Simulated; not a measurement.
# Cu2Cl2Ba2, a composed functional: a self-consistent calculation at fixed positions

Program: an electronic-structure code (development build), plane waves with its own PAW datasets. The cell is a known structure type with other elements put in, then strained and with its atoms displaced. It was generated, and needn't be a real material.

## Input

Lengths are in Å, energies in eV and positions fractional. Keys for the starting density, mixing and convergence are left out.

```yaml
crystal:
  lattice:
    - [4.628829, 0.087238, 0.133136]
    - [-2.238864, 4.104566, -0.010339]
    - [0.265878, 0.129664, 9.550066]
  atoms:
    - { symbol: Cu, position: [0.324534, 0.627583, 0.753605] }
    - { symbol: Cu, position: [0.628045, 0.350414, 0.256015] }
    - { symbol: Cl, position: [0.375811, 0.68323, 0.220188] }
    - { symbol: Cl, position: [0.54683, 0.329639, 0.727227] }
    - { symbol: Ba, position: [0.912422, 0.962993, 0.995271] }
    - { symbol: Ba, position: [0.984488, 0.921304, 0.510123] }
kpoints:
  mp_grid: { grid: [3, 3, 1], shift: [0, 0, 0] }
magnetization:
  spin_polarized: false
scf:
  occupations: { method: fermi_dirac }
hamiltonian:
  pseudopotentials: { kind: paw }
  xc:
    exchange: pbe
    correlation: pbe
    exx: { coeff: 0.187, omega: 0.104 }
basis:
  ecutwfc: 420
```

## Result

The hybrid ran on the mesh above. Its free energy and density were then corrected to a 5×4×2 mesh, by adding the change that a PBE run showed between the two meshes.

- Free energy: -27318.0674 eV per cell, -4553.0112 eV per atom (its zero depends on the PAW datasets)
- Valence electrons: 72
- k-points at the start of the run: 5
- Spin: not polarised

Electrons near each atom are the smooth valence density's integral over a sphere (radii in Å: Cu 1.40, Cl 1.28, Ba 1.40). The spheres may overlap, only waves up to 11 Å⁻¹ are summed, and the values aren't ionic charges.

| Atom | Electrons |
|---|---|
| Cu 1 | 18.59 |
| Cu 2 | 18.30 |
| Cl 3 | 6.22 |
| Cl 4 | 6.33 |
| Ba 5 | 7.32 |
| Ba 6 | 7.30 |

Long-wave Fourier components of the smooth valence density, as its integral over the cell times exp(-iG·r), in electrons:

| h k l | d, Å | Re | Im |
|---|---|---|---|
| 0 0 1 | 9.536 | 0.02 | 0.86 |
| 0 0 2 | 4.768 | -32.0 | -1.73 |
| 0 1 0 | 4.145 | -15.6 | 2.54 |
| 1 0 0 | 4.099 | -17.1 | -1.53 |
| 1 -1 0 | 3.976 | 0.48 | -1.29 |
| 1 0 1 | 3.854 | 21.1 | 3.64 |
| 0 1 1 | 3.837 | -16.1 | -0.54 |
| 0 1 -1 | 3.766 | 17.1 | 2.70 |
| 1 -1 1 | 3.717 | -22.4 | 6.16 |
| 1 0 -1 | 3.684 | -21.6 | -2.87 |
| 1 -1 -1 | 3.624 | 21.6 | 5.28 |
| 1 0 2 | 3.209 | 29.3 | 7.13 |
| 0 0 3 | 3.179 | 0.30 | 0.73 |
| 0 1 2 | 3.169 | 30.3 | 3.57 |

This state isn't known to be the ground state.
